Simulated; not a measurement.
# TiSi, a composed functional: a self-consistent calculation at fixed positions

Program: an electronic-structure code (development build), plane waves with its own PAW datasets. The cell is a known structure type with other elements put in, at an estimated volume. It was generated, and needn't be a real material.

## Input

Lengths are in Å, energies in eV and positions fractional. Keys for the starting density, mixing and convergence are left out.

```yaml
crystal:
  lattice:
    - [1.566296, 2.712903, 0.0]
    - [-1.566296, 2.712903, 0.0]
    - [0.0, 0.0, 3.052117]
  atoms:
    - { symbol: Ti, position: [0.0, 0.0, 0.0] }
    - { symbol: Si, position: [0.6667, 0.6666, 0.5] }
kpoints:
  mp_grid: { grid: [7, 7, 6], shift: [0.0, 0.0, 0.5] }
magnetization:
  spin_polarized: false
scf:
  occupations: { method: fermi_dirac }
  lower_state_search: "off"
hamiltonian:
  pseudopotentials: { kind: paw }
  xc: { exchange: { rpbe: 0.42, slater: 0.58 }, correlation: lda }
basis:
  ecutwfc: 420
```

## Result

- Free energy: -3109.0835 eV per cell, -1554.5417 eV per atom (its zero depends on the PAW datasets)
- Energy extrapolated to zero smearing: -3109.0388 eV per cell
- Valence electrons: 16
- k-points at the start of the run: 48
- Spin: not polarised

Electrons near each atom are the smooth valence density's integral over a sphere (radii in Å: Ti 1.40, Si 1.40). The spheres may overlap, only waves up to 11 Å⁻¹ are summed, and the values aren't ionic charges.

| Atom | Electrons |
|---|---|
| Ti 1 | 11.73 |
| Si 2 | 4.12 |

Long-wave Fourier components of the smooth valence density, as its integral over the cell times exp(-iG·r), in electrons:

| h k l | d, Å | Re | Im |
|---|---|---|---|
| 0 0 1 | 3.052 | 6.19 | 0.00 |
| 0 1 0 | 2.713 | 6.43 | 0.76 |
| 1 0 0 | 2.713 | 6.43 | 0.76 |
| 1 1 0 | 2.713 | 6.43 | -0.76 |
| 0 1 1 | 2.028 | 4.93 | -0.01 |
| 0 1 -1 | 2.028 | 4.93 | -0.01 |
| 1 0 1 | 2.028 | 4.93 | -0.01 |
| 1 0 -1 | 2.028 | 4.93 | -0.01 |
| 1 1 1 | 2.028 | 4.93 | 0.01 |
| 1 1 -1 | 2.028 | 4.93 | 0.01 |
| 1 2 0 | 1.566 | 3.18 | 0.00 |
| 1 -1 0 | 1.566 | 3.18 | 0.00 |
| 2 1 0 | 1.566 | 3.18 | 0.00 |
| 0 0 2 | 1.526 | 2.86 | 0.00 |

This state isn't known to be the ground state.
